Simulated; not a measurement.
# I8Ti2, PBE: a self-consistent calculation at fixed positions

Program: an electronic-structure code (development build), plane waves with its own PAW datasets. The cell matches entry 1535694 of the Crystallography Open Database, at 1.038 times its volume per atom.

## Input

Lengths are in Å, energies in eV and positions fractional. Keys for the starting density, mixing and convergence are left out.

```yaml
crystal:
  lattice:
    - [6.691394, 4.087835, 0.0]
    - [6.691394, -4.087835, 0.0]
    - [0.07878, 0.0, -6.944065]
  atoms:
    - { symbol: I, position: [0.25769, 0.99429, 0.6023] }
    - { symbol: I, position: [0.00571, 0.74231, 0.8977] }
    - { symbol: I, position: [0.74231, 0.00571, 0.3977] }
    - { symbol: I, position: [0.99429, 0.25769, 0.1023] }
    - { symbol: I, position: [0.49573, 0.27109, 0.92442] }
    - { symbol: I, position: [0.72891, 0.50427, 0.57558] }
    - { symbol: I, position: [0.50427, 0.72891, 0.07558] }
    - { symbol: I, position: [0.27109, 0.49573, 0.42442] }
    - { symbol: Ti, position: [0.3392, 0.6608, 0.75] }
    - { symbol: Ti, position: [0.6608, 0.3392, 0.25] }
kpoints:
  mp_grid: { grid: [3, 3, 3], shift: [0.0, 0.0, 0.5] }
magnetization:
  spin_polarized: false
scf:
  occupations: { method: fermi_dirac }
  lower_state_search: "off"
hamiltonian:
  pseudopotentials: { kind: paw }
  xc: pbe
basis:
  ecutwfc: 420
```

## Result

- Free energy: -65109.8151 eV per cell, -6510.9815 eV per atom (its zero depends on the PAW datasets)
- Energy extrapolated to zero smearing: -65109.8100 eV per cell
- Valence electrons: 160
- k-points at the start of the run: 10
- Spin: not polarised

Electrons near each atom are the smooth valence density's integral over a sphere (radii in Å: I 1.40, Ti 1.40). The spheres may overlap, only waves up to 11 Å⁻¹ are summed, and the values aren't ionic charges.

| Atom | Electrons |
|---|---|
| I 1 | 15.09 |
| I 2 | 15.09 |
| I 3 | 15.09 |
| I 4 | 15.09 |
| I 5 | 15.09 |
| I 6 | 15.09 |
| I 7 | 15.09 |
| I 8 | 15.09 |
| Ti 9 | 10.74 |
| Ti 10 | 10.74 |

Long-wave Fourier components of the smooth valence density, as its integral over the cell times exp(-iG·r), in electrons:

| h k l | d, Å | Re | Im |
|---|---|---|---|
| 0 1 0 | 6.977 | -16.7 | 0.00 |
| 1 0 0 | 6.977 | -16.7 | 0.00 |
| 1 1 0 | 6.691 | 26.7 | 0.00 |
| 0 1 1 | 4.936 | -23.0 | 0.00 |
| 1 0 1 | 4.936 | 23.0 | 0.00 |
| 0 1 -1 | 4.907 | 19.1 | 0.00 |
| 1 0 -1 | 4.907 | -19.1 | 0.00 |
| 1 -1 0 | 4.088 | -4.06 | 0.00 |
| 1 2 0 | 3.916 | -11.0 | 0.00 |
| 2 1 0 | 3.916 | -11.0 | 0.00 |
| 1 -1 1 | 3.523 | 33.5 | 0.00 |
| 1 -1 -1 | 3.523 | -33.5 | 0.00 |
| 0 2 0 | 3.488 | -6.17 | 0.00 |
| 2 0 0 | 3.488 | -6.17 | 0.00 |

This state isn't known to be the ground state.
